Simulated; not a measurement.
# H6Se2Ga2, a composed functional: a self-consistent calculation at fixed positions

Program: an electronic-structure code (development build), plane waves with its own PAW datasets. The cell is a known structure type with other elements put in, at an estimated volume. It was generated, and needn't be a real material.

## Input

Lengths are in Å, energies in eV and positions fractional. Keys for the starting density, mixing and convergence are left out.

```yaml
crystal:
  lattice:
    - [4.785132, 0.0, 0.0]
    - [0.0, 5.572812, 0.0]
    - [-2.272311, 0.0, 7.005939]
  atoms:
    - { symbol: H, position: [0.907, 0.25, 0.6392] }
    - { symbol: H, position: [0.093, 0.75, 0.3608] }
    - { symbol: Se, position: [0.1822, 0.75, 0.769] }
    - { symbol: Se, position: [0.8178, 0.25, 0.231] }
    - { symbol: H, position: [0.6969, 0.4513, 0.8276] }
    - { symbol: H, position: [0.3031, 0.9513, 0.1724] }
    - { symbol: H, position: [0.3031, 0.5487, 0.1724] }
    - { symbol: H, position: [0.6969, 0.0487, 0.8276] }
    - { symbol: Ga, position: [0.761, 0.25, 0.7614] }
    - { symbol: Ga, position: [0.239, 0.75, 0.2386] }
kpoints:
  mp_grid: { grid: [4, 3, 3], shift: [0.5, 0.0, 0.0] }
magnetization:
  spin_polarized: false
scf:
  occupations: { method: fermi_dirac, width: 0.0244 }
  lower_state_search: "off"
hamiltonian:
  pseudopotentials: { kind: paw }
  xc: { exchange: { pbe: 0.5, rpbe: 0.5 }, correlation: lyp }
basis:
  ecutwfc: 420
```

## Result

- Free energy: -18600.2922 eV per cell, -1860.0292 eV per atom (its zero depends on the PAW datasets)
- Energy extrapolated to zero smearing: -18600.2793 eV per cell
- Valence electrons: 64
- k-points at the start of the run: 12
- Spin: not polarised

Electrons near each atom are the smooth valence density's integral over a sphere (radii in Å: H 0.66, Se 1.40, Ga 1.40). The spheres may overlap, only waves up to 11 Å⁻¹ are summed, and the values aren't ionic charges.

| Atom | Electrons |
|---|---|
| H 1 | 0.85 |
| H 2 | 0.85 |
| Se 3 | 14.51 |
| Se 4 | 14.51 |
| H 5 | 0.84 |
| H 6 | 0.84 |
| H 7 | 0.84 |
| H 8 | 0.84 |
| Ga 9 | 13.05 |
| Ga 10 | 13.05 |

Long-wave Fourier components of the smooth valence density, as its integral over the cell times exp(-iG·r), in electrons:

| h k l | d, Å | Re | Im |
|---|---|---|---|
| 0 0 1 | 7.006 | 5.79 | 0.00 |
| 1 0 0 | 4.552 | 12.8 | 0.00 |
| 1 0 -1 | 4.504 | 0.86 | 0.00 |
| 0 1 1 | 4.361 | -2.62 | 0.00 |
| 0 1 -1 | 4.361 | 2.62 | 0.00 |
| 1 1 0 | 3.525 | 43.0 | 0.00 |
| 1 -1 0 | 3.525 | -43.0 | 0.00 |
| 1 1 -1 | 3.503 | 11.4 | 0.00 |
| 1 -1 -1 | 3.503 | -11.4 | 0.00 |
| 0 0 2 | 3.503 | -44.5 | 0.00 |
| 1 0 1 | 3.371 | -1.87 | 0.00 |
| 1 0 -2 | 3.314 | -10.8 | 0.00 |
| 0 1 2 | 2.966 | -3.20 | 0.00 |
| 0 1 -2 | 2.966 | 3.20 | 0.00 |

This state isn't known to be the ground state.
